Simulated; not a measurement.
# Se8Cu2K2Ho4, a composed functional: a self-consistent calculation at fixed positions

Program: an electronic-structure code (development build), plane waves with its own PAW datasets. The cell is a known structure type with other elements put in, at an estimated volume. It was generated, and needn't be a real material.

## Input

Lengths are in Å, energies in eV and positions fractional. Keys for the starting density, mixing and convergence are left out.

```yaml
crystal:
  lattice:
    - [4.11092982, 0.0, 0.0]
    - [2.05546491, -6.96224886, 0.0]
    - [0.0, 0.0, -14.10918888]
  atoms:
    - { symbol: Se, position: [0.43118, 0.13764, 0.75] }
    - { symbol: Se, position: [0.56882, 0.86236, 0.25] }
    - { symbol: Se, position: [0.0, 0.0, 0.0] }
    - { symbol: Se, position: [0.0, 0.0, 0.5] }
    - { symbol: Se, position: [0.26365, 0.4727, 0.38627] }
    - { symbol: Se, position: [0.73635, 0.5273, 0.88627] }
    - { symbol: Se, position: [0.73635, 0.5273, 0.61373] }
    - { symbol: Se, position: [0.26365, 0.4727, 0.11373] }
    - { symbol: Cu, position: [0.83757, 0.32486, 0.75] }
    - { symbol: Cu, position: [0.16243, 0.67514, 0.25] }
    - { symbol: K, position: [0.10787, 0.78426, 0.75] }
    - { symbol: K, position: [0.89213, 0.21574, 0.25] }
    - { symbol: Ho, position: [0.36572, 0.26856, 0.93756] }
    - { symbol: Ho, position: [0.63428, 0.73144, 0.43756] }
    - { symbol: Ho, position: [0.63428, 0.73144, 0.06244] }
    - { symbol: Ho, position: [0.36572, 0.26856, 0.56244] }
kpoints:
  mp_grid: { grid: [5, 3, 2], shift: [0.0, 0.0, 0.5] }
magnetization:
  spin_polarized: false
scf:
  occupations: { method: methfessel_paxton, width: 0.0219 }
hamiltonian:
  pseudopotentials: { kind: paw }
  xc: { exchange: r2scan, correlation: pbesol }
basis:
  ecutwfc: 500
```

## Result

- Free energy: -105619.7288 eV per cell, -6601.2331 eV per atom (its zero depends on the PAW datasets)
- Energy extrapolated to zero smearing: -105619.7288 eV per cell
- Valence electrons: 268
- k-points at the start of the run: 15 (the crystal's symmetry wasn't imposed)
- Spin: not polarised

Electrons near each atom are the smooth valence density's integral over a sphere (radii in Å: Se 1.40, Cu 1.40, K 1.40, Ho 1.40). The spheres may overlap, only waves up to 11 Å⁻¹ are summed, and the values aren't ionic charges.

| Atom | Electrons |
|---|---|
| Se 1 | 15.25 |
| Se 2 | 15.25 |
| Se 3 | 15.16 |
| Se 4 | 15.16 |
| Se 5 | 15.24 |
| Se 6 | 15.24 |
| Se 7 | 15.24 |
| Se 8 | 15.24 |
| Cu 9 | 18.67 |
| Cu 10 | 18.67 |
| K 11 | 7.86 |
| K 12 | 7.86 |
| Ho 13 | 18.79 |
| Ho 14 | 18.79 |
| Ho 15 | 18.79 |
| Ho 16 | 18.79 |

Long-wave Fourier components of the smooth valence density, as its integral over the cell times exp(-iG·r), in electrons:

| h k l | d, Å | Re | Im |
|---|---|---|---|
| 0 0 2 | 7.055 | 10.4 | 0.00 |
| 0 1 0 | 6.962 | -31.2 | 0.00 |
| 0 1 1 | 6.244 | 60.3 | 0.00 |
| 0 1 -1 | 6.244 | -60.3 | 0.00 |
| 0 1 2 | 4.955 | 8.78 | 0.00 |
| 0 1 -2 | 4.955 | 8.78 | 0.00 |
| 1 0 0 | 3.943 | -17.2 | 0.00 |
| 1 1 0 | 3.943 | -17.3 | 0.00 |
| 0 1 3 | 3.897 | 14.3 | 0.02 |
| 0 1 -3 | 3.897 | -14.3 | 0.02 |
| 1 0 1 | 3.797 | -24.0 | 0.00 |
| 1 0 -1 | 3.797 | 24.0 | 0.00 |
| 1 1 1 | 3.797 | 24.0 | -0.01 |
| 1 1 -1 | 3.797 | -24.0 | -0.01 |

This state isn't known to be the ground state.
